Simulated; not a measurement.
# PC7Li4, PBE: a self-consistent calculation at fixed positions

Program: an electronic-structure code (development build), plane waves with its own PAW datasets. The cell is a crystal's, with a point defect. It was generated, and needn't be a real material.

## Input

Lengths are in Å, energies in eV and positions fractional. Keys for the starting density, mixing and convergence are left out.

```yaml
crystal:
  lattice:
    - [5.888325, 0.015168, -0.167445]
    - [0.007584, 2.864257, -0.019015]
    - [2.773099, -0.031268, 6.08251]
  atoms:
    - { symbol: P, position: [0.986987, 0.981879, 0.002371] }
    - { symbol: C, position: [0.492191, 0.980108, 0.00878] }
    - { symbol: C, position: [0.257828, 0.483415, 0.996061] }
    - { symbol: C, position: [0.751086, 0.478745, 0.963835] }
    - { symbol: C, position: [0.439751, 0.988571, 0.625194] }
    - { symbol: C, position: [0.936114, 0.969937, 0.615236] }
    - { symbol: C, position: [0.327875, 0.450279, 0.365235] }
    - { symbol: C, position: [0.812849, 0.450997, 0.355603] }
    - { symbol: Li, position: [0.128142, 0.981253, 0.261733] }
    - { symbol: Li, position: [0.609847, 0.996541, 0.280805] }
    - { symbol: Li, position: [0.157087, 0.54825, 0.722821] }
    - { symbol: Li, position: [0.631437, 0.538756, 0.718978] }
kpoints:
  mp_grid: { grid: [4, 6, 3], shift: [0.0, 0.0, 0.0] }
magnetization:
  spin_polarized: false
scf:
  occupations: { method: cold, width: 0.1917 }
  lower_state_search: "off"
hamiltonian:
  pseudopotentials: { kind: paw }
  xc: pbe
basis:
  ecutwfc: 420
```

## Result

- Free energy: -3304.5528 eV per cell, -275.3794 eV per atom (its zero depends on the PAW datasets)
- Energy extrapolated to zero smearing: -3304.5479 eV per cell
- Valence electrons: 45
- k-points at the start of the run: 38
- Spin: not polarised

Electrons near each atom are the smooth valence density's integral over a sphere (radii in Å: P 1.39, C 1.06, Li 1.40). The spheres may overlap, only waves up to 11 Å⁻¹ are summed, and the values aren't ionic charges.

| Atom | Electrons |
|---|---|
| P 1 | 4.95 |
| C 2 | 3.34 |
| C 3 | 3.52 |
| C 4 | 3.53 |
| C 5 | 3.23 |
| C 6 | 3.15 |
| C 7 | 3.18 |
| C 8 | 3.22 |
| Li 9 | 3.99 |
| Li 10 | 4.09 |
| Li 11 | 4.08 |
| Li 12 | 3.96 |

Long-wave Fourier components of the smooth valence density, as its integral over the cell times exp(-iG·r), in electrons:

| h k l | d, Å | Re | Im |
|---|---|---|---|
| 0 0 1 | 6.159 | 2.99 | 0.01 |
| 1 0 0 | 5.427 | -0.74 | -0.13 |
| 1 0 1 | 5.195 | 0.13 | -0.21 |
| 1 0 -1 | 3.459 | 0.30 | -0.18 |
| 1 0 2 | 3.281 | -1.27 | -0.09 |
| 0 0 2 | 3.079 | 0.45 | 0.42 |
| 2 0 1 | 2.941 | -0.67 | -0.12 |
| 0 1 0 | 2.864 | -0.35 | 0.49 |
| 2 0 0 | 2.713 | -1.05 | -0.72 |
| 0 1 -1 | 2.610 | 0.90 | 2.31 |
| 2 0 2 | 2.598 | 0.05 | 1.08 |
| 0 1 1 | 2.584 | -2.82 | -2.16 |
| 1 1 0 | 2.543 | -0.20 | 0.21 |
| 1 -1 0 | 2.523 | -0.71 | -0.32 |

This state isn't known to be the ground state.
